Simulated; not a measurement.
# NaBa2SbO6, PBE: a self-consistent calculation at fixed positions

Program: an electronic-structure code (development build), plane waves with its own PAW datasets. The cell is a known structure type with other elements put in, at an estimated volume. It was generated, and needn't be a real material.

## Input

Lengths are in Å, energies in eV and positions fractional. Keys for the starting density, mixing and convergence are left out.

```yaml
crystal:
  lattice:
    - [0.0, 4.188539, 4.188539]
    - [4.188539, 0.0, 4.188539]
    - [4.188539, 4.188539, 0.0]
  atoms:
    - { symbol: Na, position: [0.5, 0.5, 0.5] }
    - { symbol: Ba, position: [0.25, 0.25, 0.25] }
    - { symbol: Ba, position: [0.75, 0.75, 0.75] }
    - { symbol: Sb, position: [0.0, 0.0, 0.0] }
    - { symbol: O, position: [0.765, 0.235, 0.235] }
    - { symbol: O, position: [0.235, 0.765, 0.235] }
    - { symbol: O, position: [0.235, 0.765, 0.765] }
    - { symbol: O, position: [0.765, 0.235, 0.765] }
    - { symbol: O, position: [0.235, 0.235, 0.765] }
    - { symbol: O, position: [0.765, 0.765, 0.235] }
kpoints:
  mp_grid: { grid: [4, 4, 4], shift: [0.0, 0.0, 0.0] }
magnetization:
  spin_polarized: false
scf:
  occupations: { method: gaussian, width: 0.0126 }
  lower_state_search: "off"
hamiltonian:
  pseudopotentials: { kind: paw }
  xc: pbe
basis:
  ecutwfc: 420
```

## Result

- Free energy: -23277.7268 eV per cell, -2327.7727 eV per atom (its zero depends on the PAW datasets)
- Energy extrapolated to zero smearing: -23277.7261 eV per cell
- Valence electrons: 80
- k-points at the start of the run: 8
- Spin: not polarised

Electrons near each atom are the smooth valence density's integral over a sphere (radii in Å: Na 1.40, Ba 1.40, Sb 1.40, O 0.95). The spheres may overlap, only waves up to 11 Å⁻¹ are summed, and the values aren't ionic charges.

| Atom | Electrons |
|---|---|
| Na 1 | 8.76 |
| Ba 2 | 7.35 |
| Ba 3 | 7.35 |
| Sb 4 | 14.21 |
| O 5 | 5.62 |
| O 6 | 5.62 |
| O 7 | 5.62 |
| O 8 | 5.62 |
| O 9 | 5.62 |
| O 10 | 5.62 |

Long-wave Fourier components of the smooth valence density, as its integral over the cell times exp(-iG·r), in electrons:

| h k l | d, Å | Re | Im |
|---|---|---|---|
| 0 0 1 | 4.837 | 6.87 | 0.00 |
| 0 1 0 | 4.837 | 6.87 | 0.00 |
| 1 0 0 | 4.837 | 6.87 | 0.00 |
| 1 1 1 | 4.837 | 6.87 | 0.00 |
| 0 1 1 | 4.189 | 18.1 | 0.00 |
| 1 0 1 | 4.189 | 18.1 | 0.00 |
| 1 1 0 | 4.189 | 18.1 | 0.00 |
| 0 1 -1 | 2.962 | 13.4 | 0.00 |
| 1 0 -1 | 2.962 | 13.4 | 0.00 |
| 1 1 2 | 2.962 | 13.4 | 0.00 |
| 1 2 1 | 2.962 | 13.4 | 0.00 |
| 1 -1 0 | 2.962 | 13.4 | 0.00 |
| 2 1 1 | 2.962 | 13.4 | 0.00 |
| 0 1 2 | 2.526 | 0.68 | 0.00 |

This state isn't known to be the ground state.
